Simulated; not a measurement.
# N2F6H6Ga2, a composed functional: a self-consistent calculation at fixed positions

Program: an electronic-structure code (development build), plane waves with its own PAW datasets. The cell is strained, with displaced atoms. It was generated, and needn't be a real material.

## Input

Lengths are in Å, energies in eV and positions fractional. Keys for the starting density, mixing and convergence are left out.

```yaml
crystal:
  lattice:
    - [-5.325332, -0.039135, -0.018815]
    - [-0.039135, -5.649466, 0.159146]
    - [0.036611, 2.680579, 4.847289]
  atoms:
    - { symbol: "N", position: [0.769277, 0.329714, 0.168267] }
    - { symbol: "N", position: [0.226483, 0.860255, 0.192106] }
    - { symbol: F, position: [0.715345, 0.944851, 0.413397] }
    - { symbol: F, position: [0.2674, 0.461179, 0.426154] }
    - { symbol: F, position: [0.500702, 0.404291, 0.805599] }
    - { symbol: F, position: [0.489633, 0.895773, 0.818989] }
    - { symbol: H, position: [0.708973, 0.54991, 0.270715] }
    - { symbol: H, position: [0.2804, 0.731237, 0.270747] }
    - { symbol: H, position: [0.276146, 0.041538, 0.265946] }
    - { symbol: H, position: [0.721504, 0.224084, 0.266485] }
    - { symbol: Ga, position: [0.750121, 0.15679, 0.800351] }
    - { symbol: Ga, position: [0.255204, 0.644873, 0.805279] }
    - { symbol: H, position: [0.942763, 0.366567, 0.235999] }
    - { symbol: H, position: [0.06813, 0.868646, 0.240381] }
    - { symbol: F, position: [0.007768, 0.390575, 0.766849] }
    - { symbol: F, position: [0.006903, 0.885774, 0.768813] }
kpoints:
  mp_grid: { grid: [4, 4, 4], shift: [0.0, 0.5, 0.0] }
magnetization:
  spin_polarized: false
scf:
  occupations: { method: fermi_dirac, width: 0.0325 }
  lower_state_search: "off"
hamiltonian:
  pseudopotentials: { kind: paw }
  xc: { exchange: rpbe, correlation: lda }
basis:
  ecutwfc: 420
```

## Result

- Free energy: -13453.9010 eV per cell, -840.8688 eV per atom (its zero depends on the PAW datasets)
- Energy extrapolated to zero smearing: -13453.9010 eV per cell
- Valence electrons: 84
- k-points at the start of the run: 32
- Spin: not polarised

Electrons near each atom are the smooth valence density's integral over a sphere (radii in Å: N 1.02, F 0.96, H 0.66, Ga 1.40). The spheres may overlap, only waves up to 11 Å⁻¹ are summed, and the values aren't ionic charges.

| Atom | Electrons |
|---|---|
| N 1 | 5.58 |
| N 2 | 5.78 |
| F 3 | 6.73 |
| F 4 | 6.76 |
| F 5 | 6.81 |
| F 6 | 6.79 |
| H 7 | 0.74 |
| H 8 | 0.91 |
| H 9 | 1.08 |
| H 10 | 0.97 |
| Ga 11 | 12.92 |
| Ga 12 | 13.29 |
| H 13 | 1.05 |
| H 14 | 1.29 |
| F 15 | 6.79 |
| F 16 | 6.79 |

Long-wave Fourier components of the smooth valence density, as its integral over the cell times exp(-iG·r), in electrons:

| h k l | d, Å | Re | Im |
|---|---|---|---|
| 1 0 0 | 5.325 | -0.48 | -1.23 |
| 0 1 0 | 5.021 | -0.37 | 0.23 |
| 0 0 1 | 4.921 | 5.58 | 26.6 |
| 0 1 -1 | 4.778 | -0.10 | 1.57 |
| 1 1 0 | 3.670 | 20.3 | 16.0 |
| 1 -1 0 | 3.636 | -20.4 | 17.3 |
| 1 0 -1 | 3.628 | -1.86 | 0.48 |
| 1 0 1 | 3.600 | -0.22 | 0.27 |
| 1 1 -1 | 3.585 | 21.3 | -18.5 |
| 1 -1 1 | 3.528 | -20.8 | -16.9 |
| 0 1 1 | 2.909 | 0.76 | -2.32 |
| 0 2 -1 | 2.821 | -13.7 | -0.43 |
| 0 1 -2 | 2.768 | 1.51 | 0.16 |
| 2 0 0 | 2.662 | -13.3 | -1.10 |

This state isn't known to be the ground state.
